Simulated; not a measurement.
# Zr6Fe3, PBE: a self-consistent calculation at fixed positions

Program: an electronic-structure code (development build), plane waves with its own PAW datasets. The cell is a known structure type with other elements put in, then strained and with its atoms displaced. It was generated, and needn't be a real material.

## Input

Lengths are in Å, energies in eV and positions fractional. Keys for the starting density, mixing and convergence are left out.

```yaml
crystal:
  lattice:
    - [7.782908, -0.241077, -0.271767]
    - [-4.100233, 6.906162, -0.198973]
    - [-0.115295, -0.164037, 3.410973]
  atoms:
    - { symbol: Zr, position: [0.237183, 0.977116, 0.446058] }
    - { symbol: Zr, position: [0.728243, 0.746515, 0.453782] }
    - { symbol: Zr, position: [0.986934, 0.248398, 0.465649] }
    - { symbol: Fe, position: [0.351458, 0.705719, 0.550332] }
    - { symbol: Fe, position: [0.654163, 0.299162, 0.553526] }
    - { symbol: Fe, position: [0.977482, 0.981313, 0.956495] }
    - { symbol: Zr, position: [0.635364, 0.017636, 0.021574] }
    - { symbol: Zr, position: [0.361026, 0.388575, 0.995252] }
    - { symbol: Zr, position: [0.943668, 0.568585, 0.967883] }
kpoints:
  mp_grid: { grid: [3, 3, 5], shift: [0.0, 0.0, 0.5] }
magnetization:
  spin_polarized: false
scf:
  occupations: { method: fermi_dirac }
  lower_state_search: "off"
hamiltonian:
  pseudopotentials: { kind: paw }
  xc: pbe
basis:
  ecutwfc: 420
```

## Result

- Free energy: -38543.2805 eV per cell, -4282.5867 eV per atom (its zero depends on the PAW datasets)
- Energy extrapolated to zero smearing: -38543.0580 eV per cell
- Valence electrons: 120
- k-points at the start of the run: 23
- Spin: not polarised

Electrons near each atom are the smooth valence density's integral over a sphere (radii in Å: Zr 1.40, Fe 1.40). The spheres may overlap, only waves up to 11 Å⁻¹ are summed, and the values aren't ionic charges.

| Atom | Electrons |
|---|---|
| Zr 1 | 10.05 |
| Zr 2 | 10.23 |
| Zr 3 | 10.25 |
| Fe 4 | 15.45 |
| Fe 5 | 15.67 |
| Fe 6 | 16.11 |
| Zr 7 | 10.21 |
| Zr 8 | 9.95 |
| Zr 9 | 10.04 |

Long-wave Fourier components of the smooth valence density, as its integral over the cell times exp(-iG·r), in electrons:

| h k l | d, Å | Re | Im |
|---|---|---|---|
| 1 -1 0 | 6.928 | 0.79 | 3.06 |
| 0 1 0 | 6.751 | 9.27 | -0.12 |
| 1 0 0 | 6.540 | 3.34 | 6.58 |
| 1 -2 0 | 4.011 | 18.6 | -0.96 |
| 2 -1 0 | 3.878 | 21.0 | -4.79 |
| 1 1 0 | 3.784 | 20.1 | 0.77 |
| 2 -2 0 | 3.464 | 6.28 | 4.40 |
| 0 0 1 | 3.392 | -10.9 | 6.29 |
| 0 2 0 | 3.375 | -3.44 | 5.07 |
| 2 0 0 | 3.270 | 0.37 | 6.08 |
| 0 1 -1 | 3.161 | 7.82 | 1.49 |
| 1 0 -1 | 3.157 | 16.7 | 3.79 |
| 1 -1 -1 | 3.063 | 16.0 | 3.19 |
| 1 -1 1 | 3.030 | 17.9 | -2.78 |

This state isn't known to be the ground state.
